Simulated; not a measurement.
# F2N2Ho2, r2SCAN: a self-consistent calculation at fixed positions

Program: an electronic-structure code (development build), plane waves with its own PAW datasets. The cell is a known structure type with other elements put in, at an estimated volume. It was generated, and needn't be a real material.

## Input

Lengths are in Å, energies in eV and positions fractional. Keys for the starting density, mixing and convergence are left out.

```yaml
crystal:
  lattice:
    - [3.507139, 0.0, 0.0]
    - [0.0, 3.507139, 0.0]
    - [0.0, 0.0, 6.352497]
  atoms:
    - { symbol: F, position: [0.75, 0.25, 0.0] }
    - { symbol: F, position: [0.25, 0.75, 0.0] }
    - { symbol: "N", position: [0.25, 0.25, 0.6448] }
    - { symbol: "N", position: [0.75, 0.75, 0.3552] }
    - { symbol: Ho, position: [0.25, 0.25, 0.22861] }
    - { symbol: Ho, position: [0.75, 0.75, 0.77139] }
kpoints:
  mp_grid: { grid: [5, 5, 3], shift: [0.5, 0.5, 0.0] }
magnetization:
  spin_polarized: false
scf:
  occupations: { method: fermi_dirac }
  lower_state_search: standard
hamiltonian:
  pseudopotentials: { kind: paw }
  xc: r2scan
basis:
  ecutwfc: 500
```

## Result

- Free energy: -25050.5041 eV per cell, -4175.0840 eV per atom (its zero depends on the PAW datasets)
- Energy extrapolated to zero smearing: -25050.1945 eV per cell
- Valence electrons: 66
- k-points at the start of the run: 38 (the crystal's symmetry wasn't imposed)
- Spin: not polarised

Electrons near each atom are the smooth valence density's integral over a sphere (radii in Å: F 0.96, N 1.02, Ho 1.40). The spheres may overlap, only waves up to 11 Å⁻¹ are summed, and the values aren't ionic charges.

| Atom | Electrons |
|---|---|
| F 1 | 6.84 |
| F 2 | 6.84 |
| N 3 | 4.53 |
| N 4 | 4.53 |
| Ho 5 | 18.87 |
| Ho 6 | 18.87 |

Long-wave Fourier components of the smooth valence density, as its integral over the cell times exp(-iG·r), in electrons:

| h k l | d, Å | Re | Im |
|---|---|---|---|
| 0 0 1 | 6.353 | 12.4 | 0.00 |
| 1 0 0 | 3.507 | 0.05 | 0.00 |
| 0 0 2 | 3.176 | -17.5 | 0.00 |
| 0 1 1 | 3.070 | -21.6 | 0.00 |
| 0 1 -1 | 3.070 | 21.6 | 0.00 |
| 1 0 1 | 3.070 | -21.6 | 0.00 |
| 1 0 -1 | 3.070 | 21.6 | 0.00 |
| 1 1 0 | 2.480 | -19.1 | 0.00 |
| 1 -1 0 | 2.480 | 19.1 | 0.00 |
| 0 1 2 | 2.354 | -11.0 | 0.00 |
| 0 1 -2 | 2.354 | 11.0 | 0.00 |
| 1 0 2 | 2.354 | -11.0 | 0.00 |
| 1 0 -2 | 2.354 | 10.9 | 0.00 |
| 1 1 1 | 2.310 | 9.32 | 0.00 |

This state isn't known to be the ground state.
